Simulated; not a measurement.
# Na3F3O3V, a composed functional: a self-consistent calculation at fixed positions

Program: an electronic-structure code (development build), plane waves with its own PAW datasets. The cell is a known structure type with other elements put in, then strained and with its atoms displaced. It was generated, and needn't be a real material.

## Input

Lengths are in Å, energies in eV and positions fractional. Keys for the starting density, mixing and convergence are left out.

```yaml
crystal:
  lattice:
    - [-0.032386, -3.232521, 4.693628]
    - [2.809153, -1.783898, -4.750925]
    - [5.935235, -0.018749, -0.053924]
  atoms:
    - { symbol: Na, position: [0.228653, 0.447171, 0.317566] }
    - { symbol: F, position: [0.829732, 0.967042, 0.675047] }
    - { symbol: F, position: [0.365375, 0.202379, 0.681229] }
    - { symbol: F, position: [0.137032, 0.469811, 0.685313] }
    - { symbol: O, position: [0.247467, 0.157174, 0.151534] }
    - { symbol: O, position: [0.695652, 0.945511, 0.143881] }
    - { symbol: O, position: [0.8931, 0.583696, 0.153568] }
    - { symbol: V, position: [0.990264, 0.992785, 0.006454] }
    - { symbol: Na, position: [0.752029, 0.48291, 0.78494] }
    - { symbol: Na, position: [0.523293, 0.034009, 0.460029] }
kpoints:
  mp_grid: { grid: [2, 3, 2], shift: [0, 0, 0] }
magnetization:
  spin_polarized: false
scf:
  occupations: { method: fermi_dirac, width: 0.0977 }
hamiltonian:
  pseudopotentials: { kind: paw }
  xc:
    exchange: pbe
    correlation: pbe
    exx: { coeff: 0.126, omega: 0.24 }
basis:
  ecutwfc: 420
```

## Result

The hybrid ran on the mesh above. Its free energy and density were then corrected to a 4×4×4 mesh, by adding the change that a PBE run showed between the two meshes.

- Free energy: -11503.7731 eV per cell, -1150.3773 eV per atom (its zero depends on the PAW datasets)
- Valence electrons: 79
- k-points at the start of the run: 8
- Spin: not polarised

Electrons near each atom are the smooth valence density's integral over a sphere (radii in Å: Na 1.40, F 0.96, O 0.95, V 1.40). The spheres may overlap, only waves up to 11 Å⁻¹ are summed, and the values aren't ionic charges.

| Atom | Electrons |
|---|---|
| Na 1 | 8.36 |
| F 2 | 6.71 |
| F 3 | 6.70 |
| F 4 | 6.70 |
| O 5 | 5.55 |
| O 6 | 5.62 |
| O 7 | 5.53 |
| V 8 | 13.50 |
| Na 9 | 8.29 |
| Na 10 | 8.34 |

Long-wave Fourier components of the smooth valence density, as its integral over the cell times exp(-iG·r), in electrons:

| h k l | d, Å | Re | Im |
|---|---|---|---|
| 0 0 1 | 4.903 | 2.71 | 2.67 |
| 0 1 1 | 4.746 | 9.02 | 1.28 |
| 1 -1 0 | 4.714 | 10.1 | 2.01 |
| 1 0 0 | 4.677 | 9.24 | 0.80 |
| 0 1 0 | 4.142 | 7.63 | -10.2 |
| 1 -1 -1 | 4.134 | 8.37 | -8.15 |
| 1 0 1 | 4.086 | 8.75 | 8.57 |
| 0 1 2 | 2.966 | 21.7 | -4.88 |
| 1 -1 1 | 2.953 | 19.7 | -5.57 |
| 1 0 -1 | 2.952 | 21.0 | 5.43 |
| 1 -2 -1 | 2.900 | 16.7 | -0.86 |
| 1 1 1 | 2.866 | 14.5 | -3.45 |
| 2 -1 0 | 2.849 | 16.8 | 0.67 |
| 1 -1 -2 | 2.538 | -0.54 | 7.57 |

This state isn't known to be the ground state.
